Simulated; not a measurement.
# Cu4Br4, r2SCAN: a self-consistent calculation at fixed positions

Program: an electronic-structure code (development build), plane waves with its own PAW datasets. The cell is strained, with displaced atoms. It was generated, and needn't be a real material.

## Input

Lengths are in Å, energies in eV and positions fractional. Keys for the starting density, mixing and convergence are left out.

```yaml
crystal:
  lattice:
    - [6.075705, 3.537011, 0.027411]
    - [-2.037058, 3.557489, -0.003023]
    - [0.024962, 0.008686, 6.671827]
  atoms:
    - { symbol: Cu, position: [0.13217, 0.491215, 0.975634] }
    - { symbol: Cu, position: [0.690927, 0.963658, 0.98837] }
    - { symbol: Cu, position: [0.315355, 0.976524, 0.520222] }
    - { symbol: Cu, position: [0.861219, 0.482031, 0.506455] }
    - { symbol: Br, position: [0.145412, 0.450097, 0.380099] }
    - { symbol: Br, position: [0.665873, 0.000817, 0.363243] }
    - { symbol: Br, position: [0.322609, 0.952448, 0.864453] }
    - { symbol: Br, position: [0.827578, 0.48188, 0.874735] }
kpoints:
  mp_grid: { grid: [3, 5, 3], shift: [0.0, 0.0, 0.0] }
magnetization:
  spin_polarized: false
scf:
  occupations: { method: tetrahedron }
  lower_state_search: "off"
hamiltonian:
  pseudopotentials: { kind: paw }
  xc: r2scan
basis:
  ecutwfc: 500
```

## Result

- Free energy: -37698.3839 eV per cell, -4712.2980 eV per atom (its zero depends on the PAW datasets)
- Valence electrons: 104
- k-points at the start of the run: 23
- Spin: not polarised

Electrons near each atom are the smooth valence density's integral over a sphere (radii in Å: Cu 1.40, Br 1.40). The spheres may overlap, only waves up to 11 Å⁻¹ are summed, and the values aren't ionic charges.

| Atom | Electrons |
|---|---|
| Cu 1 | 18.47 |
| Cu 2 | 18.43 |
| Cu 3 | 18.42 |
| Cu 4 | 18.58 |
| Br 5 | 6.29 |
| Br 6 | 6.15 |
| Br 7 | 6.20 |
| Br 8 | 6.34 |

Long-wave Fourier components of the smooth valence density, as the integral over the cell of the density times exp(-iG·r), in electrons:

| h k l | d, Å | Re | Im |
|---|---|---|---|
| 1 0 0 | 7.030 | 10.8 | 1.09 |
| 0 0 1 | 6.672 | -0.26 | 7.07 |
| 1 0 1 | 4.858 | 3.68 | 6.76 |
| 1 0 -1 | 4.821 | -2.47 | 5.33 |
| 0 1 0 | 4.099 | -0.38 | 2.78 |
| 1 1 0 | 3.552 | -39.4 | -6.03 |
| 1 -1 0 | 3.530 | -39.3 | 4.49 |
| 2 0 0 | 3.515 | -33.0 | -0.12 |
| 0 1 -1 | 3.495 | 1.48 | 3.67 |
| 0 1 1 | 3.490 | -1.81 | 3.15 |
| 0 0 2 | 3.336 | 58.8 | 15.2 |
| 1 1 1 | 3.139 | 2.30 | 40.8 |
| 1 1 -1 | 3.132 | -12.4 | 43.5 |
| 1 -1 1 | 3.127 | 13.0 | 37.7 |

This state isn't known to be the ground state.
